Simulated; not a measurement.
# Si4N4P2, PBE: a self-consistent calculation at fixed positions

Program: an electronic-structure code (development build), plane waves with its own PAW datasets. The cell is a known structure type with other elements put in, at an estimated volume. It was generated, and needn't be a real material.

## Input

Lengths are in Å, energies in eV and positions fractional. Keys for the starting density, mixing and convergence are left out.

```yaml
crystal:
  lattice:
    - [4.814643, 2.973657, 0.0]
    - [4.814643, -2.973657, 0.0]
    - [0.0, 0.0, -5.252641]
  atoms:
    - { symbol: Si, position: [0.3276, 0.0264, 0.7163] }
    - { symbol: Si, position: [0.6724, 0.9736, 0.2163] }
    - { symbol: Si, position: [0.9736, 0.6724, 0.7163] }
    - { symbol: Si, position: [0.0264, 0.3276, 0.2163] }
    - { symbol: "N", position: [0.3431, 0.0967, 0.3726] }
    - { symbol: "N", position: [0.6569, 0.9033, 0.8726] }
    - { symbol: "N", position: [0.9033, 0.6569, 0.3726] }
    - { symbol: "N", position: [0.0967, 0.3431, 0.8726] }
    - { symbol: P, position: [0.2073, 0.7927, 0.7642] }
    - { symbol: P, position: [0.7927, 0.2073, 0.2642] }
kpoints:
  mp_grid: { grid: [4, 4, 4], shift: [0.5, 0.5, 0.0] }
magnetization:
  spin_polarized: false
scf:
  occupations: { method: fermi_dirac, width: 0.0146 }
  lower_state_search: "off"
hamiltonian:
  pseudopotentials: { kind: paw }
  xc: pbe
basis:
  ecutwfc: 420
```

## Result

- Free energy: -5583.3023 eV per cell, -558.3302 eV per atom (its zero depends on the PAW datasets)
- Energy extrapolated to zero smearing: -5583.2996 eV per cell
- Valence electrons: 46
- k-points at the start of the run: 18
- Spin: not polarised

Electrons near each atom are the smooth valence density's integral over a sphere (radii in Å: Si 1.40, N 1.02, P 1.39). The spheres may overlap, only waves up to 11 Å⁻¹ are summed, and the values aren't ionic charges.

| Atom | Electrons |
|---|---|
| Si 1 | 4.95 |
| Si 2 | 4.95 |
| Si 3 | 4.95 |
| Si 4 | 4.95 |
| N 5 | 5.01 |
| N 6 | 5.01 |
| N 7 | 5.01 |
| N 8 | 5.01 |
| P 9 | 5.53 |
| P 10 | 5.53 |

Long-wave Fourier components of the smooth valence density, as its integral over the cell times exp(-iG·r), in electrons:

| h k l | d, Å | Re | Im |
|---|---|---|---|
| 0 1 0 | 5.060 | 6.82 | 0.00 |
| 1 0 0 | 5.060 | 6.82 | 0.00 |
| 1 1 0 | 4.815 | -14.6 | 0.00 |
| 0 1 1 | 3.644 | -5.73 | -1.53 |
| 0 1 -1 | 3.644 | 5.73 | -1.53 |
| 1 0 1 | 3.644 | 5.73 | 1.53 |
| 1 0 -1 | 3.644 | -5.73 | 1.53 |
| 1 -1 0 | 2.974 | -4.21 | 0.00 |
| 1 2 0 | 2.825 | -5.89 | 0.00 |
| 2 1 0 | 2.825 | -5.89 | 0.00 |
| 0 0 2 | 2.626 | -5.67 | 11.8 |
| 1 -1 1 | 2.588 | -4.83 | 8.85 |
| 1 -1 -1 | 2.588 | 4.83 | 8.85 |
| 0 2 0 | 2.530 | -2.03 | 0.00 |

This state isn't known to be the ground state.
